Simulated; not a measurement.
# NdSn3, PBE: a self-consistent calculation at fixed positions

Program: an electronic-structure code (development build), plane waves with its own PAW datasets. The cell is a known structure type with other elements put in, at an estimated volume. It was generated, and needn't be a real material.

## Input

Lengths are in Å, energies in eV and positions fractional. Keys for the starting density, mixing and convergence are left out.

```yaml
crystal:
  lattice:
    - [4.662243, 0.0, 0.0]
    - [0.0, 4.662243, 0.0]
    - [0.0, 0.0, 4.662243]
  atoms:
    - { symbol: Nd, position: [0.0, 0.0, 0.0] }
    - { symbol: Sn, position: [0.0, 0.5, 0.5] }
    - { symbol: Sn, position: [0.5, 0.0, 0.5] }
    - { symbol: Sn, position: [0.5, 0.5, 0.0] }
kpoints:
  mp_grid: { grid: [4, 4, 4], shift: [0.5, 0.5, 0.5] }
magnetization:
  spin_polarized: false
scf:
  occupations: { method: cold, width: 0.165 }
  lower_state_search: "off"
hamiltonian:
  pseudopotentials: { kind: paw }
  xc: pbe
basis:
  ecutwfc: 420
```

## Result

- Free energy: -25404.1916 eV per cell, -6351.0479 eV per atom (its zero depends on the PAW datasets)
- Energy extrapolated to zero smearing: -25404.1771 eV per cell
- Valence electrons: 56
- k-points at the start of the run: 4
- Spin: not polarised

Electrons near each atom are the smooth valence density's integral over a sphere (radii in Å: Nd 1.40, Sn 1.40). The spheres may overlap, only waves up to 11 Å⁻¹ are summed, and the values aren't ionic charges.

| Atom | Electrons |
|---|---|
| Nd 1 | 11.60 |
| Sn 2 | 12.25 |
| Sn 3 | 12.25 |
| Sn 4 | 12.25 |

Long-wave Fourier components of the smooth valence density, as its integral over the cell times exp(-iG·r), in electrons:

| h k l | d, Å | Re | Im |
|---|---|---|---|
| 0 0 1 | 4.662 | -0.98 | 0.00 |
| 0 1 0 | 4.662 | -0.98 | 0.00 |
| 1 0 0 | 4.662 | -0.98 | 0.00 |
| 0 1 1 | 3.297 | -1.57 | 0.00 |
| 0 1 -1 | 3.297 | -1.57 | 0.00 |
| 1 0 1 | 3.297 | -1.57 | 0.00 |
| 1 0 -1 | 3.297 | -1.57 | 0.00 |
| 1 1 0 | 3.297 | -1.57 | 0.00 |
| 1 -1 0 | 3.297 | -1.57 | 0.00 |
| 1 1 1 | 2.692 | 27.6 | 0.00 |
| 1 1 -1 | 2.692 | 27.6 | 0.00 |
| 1 -1 1 | 2.692 | 27.6 | 0.00 |
| 1 -1 -1 | 2.692 | 27.6 | 0.00 |
| 0 0 2 | 2.331 | 23.3 | 0.00 |

This state isn't known to be the ground state.
